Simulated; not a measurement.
# C3H6, PBE: a self-consistent calculation at fixed positions

Program: an electronic-structure code (development build), plane waves with its own PAW datasets. The system is an isolated atom, molecule or cluster in a periodic box.

## Input

Lengths are in Å, energies in eV and positions fractional. Keys for the starting density, mixing and convergence are left out.

```yaml
crystal:
  lattice:
    - [12.467233, 0.0, 0.0]
    - [0.0, 10.584881, 0.0]
    - [0.0, 0.0, 11.755941]
  atoms:
    - { symbol: C, position: [0.552453606, 0.476632975, 0.554152785] }
    - { symbol: C, position: [0.516584994, 0.465350343, 0.453948302] }
    - { symbol: C, position: [0.398634205, 0.487626288, 0.433158393] }
    - { symbol: H, position: [0.642810567, 0.464459353, 0.573400553] }
    - { symbol: H, position: [0.500154174, 0.503631217, 0.621198857] }
    - { symbol: H, position: [0.567361233, 0.435608756, 0.387078598] }
    - { symbol: H, position: [0.357189433, 0.463437958, 0.518182871] }
    - { symbol: H, position: [0.372746478, 0.420709864, 0.378801143] }
    - { symbol: H, position: [0.384480733, 0.579290136, 0.412978486] }
kpoints:
  mp_grid: { grid: [1, 1, 1], shift: [0.0, 0.0, 0.0] }
magnetization:
  spin_polarized: false
scf:
  occupations: { method: fermi_dirac, width: 0.0653 }
  lower_state_search: "off"
hamiltonian:
  pseudopotentials: { kind: paw }
  xc: pbe
basis:
  ecutwfc: 420
```

## Result

- Free energy: -847.9699 eV per cell, -94.2189 eV per atom (its zero depends on the PAW datasets)
- Energy extrapolated to zero smearing: -847.9699 eV per cell
- Valence electrons: 18
- k-points at the start of the run: 1
- Spin: not polarised

Electrons near each atom are the smooth valence density's integral over a sphere (radii in Å: C 1.06, H 0.66). The spheres may overlap, only waves up to 11 Å⁻¹ are summed, and the values aren't ionic charges.

| Atom | Electrons |
|---|---|
| C 1 | 4.70 |
| C 2 | 4.81 |
| C 3 | 4.77 |
| H 4 | 0.80 |
| H 5 | 0.91 |
| H 6 | 0.92 |
| H 7 | 0.81 |
| H 8 | 0.99 |
| H 9 | 0.97 |

Long-wave Fourier components of the smooth valence density, as its integral over the cell times exp(-iG·r), in electrons:

| h k l | d, Å | Re | Im |
|---|---|---|---|
| 1 0 0 | 12.467 | -15.1 | -1.56 |
| 0 0 1 | 11.756 | -15.7 | -1.96 |
| 0 1 0 | 10.585 | -16.8 | -2.47 |
| 1 0 1 | 8.553 | 11.2 | 2.78 |
| 1 0 -1 | 8.553 | 15.2 | -0.18 |
| 1 1 0 | 8.069 | 14.3 | 3.52 |
| 1 -1 0 | 8.069 | 13.9 | -0.69 |
| 0 1 1 | 7.866 | 14.3 | 3.86 |
| 0 1 -1 | 7.866 | 15.0 | 0.43 |
| 1 1 1 | 6.653 | -10.4 | -4.19 |
| 1 1 -1 | 6.653 | -14.7 | -1.86 |
| 1 -1 1 | 6.653 | -10.6 | -0.77 |
| 1 -1 -1 | 6.653 | -13.7 | 2.08 |
| 2 0 0 | 6.234 | 8.51 | 1.53 |

This state isn't known to be the ground state.
